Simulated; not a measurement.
# Sr3V2O8, LDA: a self-consistent calculation at fixed positions

Program: an electronic-structure code (development build), plane waves with its own PAW datasets. The cell is strained, with displaced atoms. It was generated, and needn't be a real material.

## Input

Lengths are in Å, energies in eV and positions fractional. Keys for the starting density, mixing and convergence are left out.

```yaml
crystal:
  lattice:
    - [2.81856857, 1.71749835, 6.62737521]
    - [-2.79030215, 1.71915393, 6.61511607]
    - [0.01556699, -3.21452236, 6.56744431]
  atoms:
    - { symbol: Sr, position: [0.98861734, 0.00235569, 0.99920134] }
    - { symbol: Sr, position: [0.80005997, 0.79177104, 0.80057989] }
    - { symbol: Sr, position: [0.19454583, 0.20901392, 0.20446637] }
    - { symbol: V, position: [0.59352646, 0.59534426, 0.59881545] }
    - { symbol: V, position: [0.4042216, 0.39990012, 0.41258362] }
    - { symbol: O, position: [0.66750982, 0.67376655, 0.68728371] }
    - { symbol: O, position: [0.31817501, 0.3237331, 0.32575873] }
    - { symbol: O, position: [0.75126422, 0.24186135, 0.70809216] }
    - { symbol: O, position: [0.73177662, 0.7290322, 0.24125766] }
    - { symbol: O, position: [0.2434421, 0.72636851, 0.72961873] }
    - { symbol: O, position: [0.26976955, 0.75608474, 0.27790442] }
    - { symbol: O, position: [0.76281596, 0.27919275, 0.2554212] }
    - { symbol: O, position: [0.27387291, 0.27354691, 0.75841726] }
kpoints:
  mp_grid: { grid: [4, 4, 4], shift: [0.5, 0.0, 0.5] }
magnetization:
  spin_polarized: false
scf:
  occupations: { method: fermi_dirac }
hamiltonian:
  pseudopotentials: { kind: paw }
  xc: lda
basis:
  ecutwfc: 420
```

## Result

- Free energy: -20513.4887 eV per cell, -1577.9607 eV per atom (its zero depends on the PAW datasets)
- Energy extrapolated to zero smearing: -20513.4887 eV per cell
- Valence electrons: 104
- k-points at the start of the run: 32
- Spin: not polarised

Electrons near each atom are the smooth valence density's integral over a sphere (radii in Å: Sr 1.40, V 1.40, O 0.95). The spheres may overlap, only waves up to 11 Å⁻¹ are summed, and the values aren't ionic charges.

| Atom | Electrons |
|---|---|
| Sr 1 | 8.03 |
| Sr 2 | 8.04 |
| Sr 3 | 8.06 |
| V 4 | 15.65 |
| V 5 | 15.43 |
| O 6 | 5.80 |
| O 7 | 5.74 |
| O 8 | 5.72 |
| O 9 | 5.71 |
| O 10 | 5.73 |
| O 11 | 5.69 |
| O 12 | 5.70 |
| O 13 | 5.74 |

Long-wave Fourier components of the smooth valence density, as its integral over the cell times exp(-iG·r), in electrons:

| h k l | d, Å | Re | Im |
|---|---|---|---|
| 1 1 1 | 6.602 | 0.98 | 0.71 |
| 0 0 1 | 4.761 | -13.6 | 0.58 |
| 1 0 0 | 4.749 | -12.2 | 0.28 |
| 0 1 0 | 4.744 | -14.3 | -0.36 |
| 1 1 0 | 4.454 | 7.36 | -0.73 |
| 1 0 1 | 4.363 | 7.91 | 0.60 |
| 0 1 1 | 4.348 | 6.65 | 0.37 |
| 2 1 1 | 3.500 | -15.5 | 1.75 |
| 1 2 1 | 3.487 | -14.5 | 0.43 |
| 1 1 2 | 3.456 | -14.3 | 0.02 |
| 2 2 2 | 3.301 | -22.6 | 1.74 |
| 2 2 1 | 3.122 | 21.1 | 0.53 |
| 2 1 2 | 3.064 | 20.4 | -0.29 |
| 1 2 2 | 3.052 | 18.8 | -0.17 |

This state isn't known to be the ground state.
